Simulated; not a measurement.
# Be4O4, PBE: a self-consistent calculation at fixed positions

Program: an electronic-structure code (development build), plane waves with its own PAW datasets. The cell is disordered. It was generated, and needn't be a real material.

## Input

Lengths are in Å, energies in eV and positions fractional. Keys for the starting density, mixing and convergence are left out.

```yaml
crystal:
  lattice:
    - [4.075326, 0.164676, 0.183903]
    - [-0.561184, 3.986319, 0.79474]
    - [-0.380335, -0.509303, 3.27453]
  atoms:
    - { symbol: Be, position: [0.531131, 0.54675, 0.422554] }
    - { symbol: Be, position: [0.893602, 0.231913, 0.021595] }
    - { symbol: Be, position: [0.604312, 0.045386, 0.48476] }
    - { symbol: Be, position: [0.387555, 0.264648, 0.931895] }
    - { symbol: O, position: [0.747895, 0.761755, 0.944678] }
    - { symbol: O, position: [0.998512, 0.547455, 0.422954] }
    - { symbol: O, position: [0.200119, 0.870515, 0.179328] }
    - { symbol: O, position: [0.066414, 0.016318, 0.600634] }
kpoints:
  mp_grid: { grid: [5, 5, 5], shift: [0.5, 0.5, 0.0] }
magnetization:
  spin_polarized: false
scf:
  occupations: { method: fermi_dirac }
  lower_state_search: "off"
hamiltonian:
  pseudopotentials: { kind: paw }
  xc: pbe
basis:
  ecutwfc: 420
```

## Result

- Free energy: -2626.9279 eV per cell, -328.3660 eV per atom (its zero depends on the PAW datasets)
- Energy extrapolated to zero smearing: -2626.9012 eV per cell
- Valence electrons: 32
- k-points at the start of the run: 63
- Spin: not polarised

Electrons near each atom are the smooth valence density's integral over a sphere (radii in Å: Be 1.31, O 0.95). The spheres may overlap, only waves up to 11 Å⁻¹ are summed, and the values aren't ionic charges.

| Atom | Electrons |
|---|---|
| Be 1 | 2.40 |
| Be 2 | 2.51 |
| Be 3 | 2.62 |
| Be 4 | 2.53 |
| O 5 | 5.58 |
| O 6 | 5.56 |
| O 7 | 5.59 |
| O 8 | 5.63 |

Long-wave Fourier components of the smooth valence density, as the integral over the cell of the density times exp(-iG·r), in electrons:

| h k l | d, Å | Re | Im |
|---|---|---|---|
| 0 1 0 | 4.082 | 3.99 | 7.57 |
| 1 0 0 | 4.056 | 9.26 | -0.87 |
| 0 0 1 | 3.322 | -1.45 | -2.09 |
| 1 -1 0 | 3.007 | 2.33 | -5.96 |
| 1 1 0 | 2.763 | -0.66 | -2.05 |
| 1 0 -1 | 2.664 | -1.84 | 3.83 |
| 0 1 1 | 2.643 | 3.71 | 5.69 |
| 0 1 -1 | 2.514 | -0.31 | 1.91 |
| 1 0 1 | 2.485 | -8.70 | 2.41 |
| 1 -1 -1 | 2.337 | 5.49 | -5.62 |
| 1 1 -1 | 2.139 | -1.16 | 0.60 |
| 1 -1 1 | 2.135 | 0.23 | 6.40 |
| 1 1 1 | 2.110 | -1.29 | -0.62 |
| 0 2 0 | 2.041 | 2.09 | 1.06 |

This state isn't known to be the ground state.
